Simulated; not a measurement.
# SrAs2Mn4, a composed functional: a self-consistent calculation at fixed positions

Program: an electronic-structure code (development build), plane waves with its own PAW datasets. The cell is a known structure type with other elements put in, at an estimated volume. It was generated, and needn't be a real material.

## Input

Lengths are in Å, energies in eV and positions fractional. Keys for the starting density, mixing and convergence are left out.

```yaml
crystal:
  lattice:
    - [2.114101, 3.661726, 0.0]
    - [-2.114101, 3.661726, 0.0]
    - [0.0, -2.44115, 7.864204]
  atoms:
    - { symbol: Sr, position: [0.0, 0.0, 0.0] }
    - { symbol: As, position: [0.2474, 0.2474, 0.7422] }
    - { symbol: As, position: [0.7526, 0.7526, 0.2578] }
    - { symbol: Mn, position: [0.1434, 0.1434, 0.4302] }
    - { symbol: Mn, position: [0.8566, 0.8566, 0.5698] }
    - { symbol: Mn, position: [0.4385, 0.4385, 0.3155] }
    - { symbol: Mn, position: [0.5615, 0.5615, 0.6845] }
kpoints:
  mp_grid: { grid: [3, 3, 2], shift: [0, 0, 0] }
magnetization:
  spin_polarized: false
scf:
  occupations: { method: fermi_dirac }
hamiltonian:
  pseudopotentials: { kind: paw }
  xc:
    exchange: pbe
    correlation: pbe
    exx: { coeff: 0.154, omega: 0.306 }
basis:
  ecutwfc: 420
```

## Result

The hybrid ran on the mesh above. Its free energy and density were then corrected to a 5×5×3 mesh, by adding the change that a PBE run showed between the two meshes.

- Free energy: -28847.5926 eV per cell, -4121.0847 eV per atom (its zero depends on the PAW datasets)
- Valence electrons: 100
- k-points at the start of the run: 8
- Spin: not polarised

Electrons near each atom are the smooth valence density's integral over a sphere (radii in Å: Sr 1.40, As 1.40, Mn 1.40). The spheres may overlap, only waves up to 11 Å⁻¹ are summed, and the values aren't ionic charges.

| Atom | Electrons |
|---|---|
| Sr 1 | 8.10 |
| As 2 | 14.31 |
| As 3 | 14.31 |
| Mn 4 | 14.57 |
| Mn 5 | 14.57 |
| Mn 6 | 14.60 |
| Mn 7 | 14.60 |

Long-wave Fourier components of the smooth valence density, as its integral over the cell times exp(-iG·r), in electrons:

| h k l | d, Å | Re | Im |
|---|---|---|---|
| 0 0 1 | 7.864 | -29.5 | 0.00 |
| 0 0 2 | 3.932 | -18.2 | 0.00 |
| 1 1 -1 | 3.618 | -1.10 | 0.00 |
| 0 1 0 | 3.618 | -1.10 | 0.00 |
| 1 0 0 | 3.618 | -1.10 | 0.00 |
| 0 1 -1 | 3.497 | -5.45 | 0.00 |
| 1 0 -1 | 3.497 | -5.45 | 0.00 |
| 1 1 0 | 3.497 | -5.45 | 0.00 |
| 0 1 1 | 3.111 | 6.81 | 0.00 |
| 1 0 1 | 3.111 | 6.81 | 0.00 |
| 1 1 -2 | 3.111 | 6.82 | 0.00 |
| 0 1 -2 | 2.893 | 9.01 | 0.00 |
| 1 0 -2 | 2.893 | 9.01 | 0.00 |
| 1 1 1 | 2.893 | 9.01 | 0.00 |

This state isn't known to be the ground state.
